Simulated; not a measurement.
# W, a composed functional: a self-consistent calculation at fixed positions

Program: an electronic-structure code (development build), plane waves with its own PAW datasets. The cell matches entry 9006517 of the Crystallography Open Database, at 1.017 times its volume per atom.

## Input

Lengths are in Å, energies in eV and positions fractional. Keys for the starting density, mixing and convergence are left out.

```yaml
crystal:
  lattice:
    - [-1.61337538, 1.61337538, 1.61337538]
    - [1.61337538, -1.61337538, 1.61337538]
    - [1.61337538, 1.61337538, -1.61337538]
  atoms:
    - { symbol: W, position: [0.0, 0.0, 0.0] }
kpoints:
  mp_grid: { grid: [8, 8, 8], shift: [0.5, 0.5, 0.5] }
magnetization:
  spin_polarized: false
scf:
  occupations: { method: fermi_dirac }
  lower_state_search: "off"
hamiltonian:
  pseudopotentials: { kind: paw }
  xc: { exchange: r2scan, correlation: pbesol }
basis:
  ecutwfc: 500
```

## Result

- Free energy: -10409.6000 eV per cell, -10409.6000 eV per atom (its zero depends on the PAW datasets)
- Energy extrapolated to zero smearing: -10409.5909 eV per cell
- Valence electrons: 14
- k-points at the start of the run: 26
- Spin: not polarised

Electrons near each atom are the smooth valence density's integral over a sphere (radii in Å: W 1.40). The spheres may overlap, only waves up to 11 Å⁻¹ are summed, and the values aren't ionic charges.

| Atom | Electrons |
|---|---|
| W 1 | 12.49 |

Long-wave Fourier components of the smooth valence density, as its integral over the cell times exp(-iG·r), in electrons:

| h k l | d, Å | Re | Im |
|---|---|---|---|
| 0 0 1 | 2.282 | 4.93 | 0.00 |
| 0 1 0 | 2.282 | 4.93 | 0.00 |
| 0 1 -1 | 2.282 | 4.93 | 0.00 |
| 1 0 0 | 2.282 | 4.93 | 0.00 |
| 1 0 -1 | 2.282 | 4.93 | 0.00 |
| 1 -1 0 | 2.282 | 4.93 | 0.00 |
| 1 1 -1 | 1.613 | 2.28 | 0.00 |
| 1 -1 1 | 1.613 | 2.28 | 0.00 |
| 1 -1 -1 | 1.613 | 2.28 | 0.00 |
| 0 1 1 | 1.317 | 1.13 | 0.00 |
| 0 1 -2 | 1.317 | 1.13 | 0.00 |
| 0 2 -1 | 1.317 | 1.13 | 0.00 |
| 1 0 1 | 1.317 | 1.13 | 0.00 |
| 1 0 -2 | 1.317 | 1.13 | 0.00 |

This state isn't known to be the ground state.
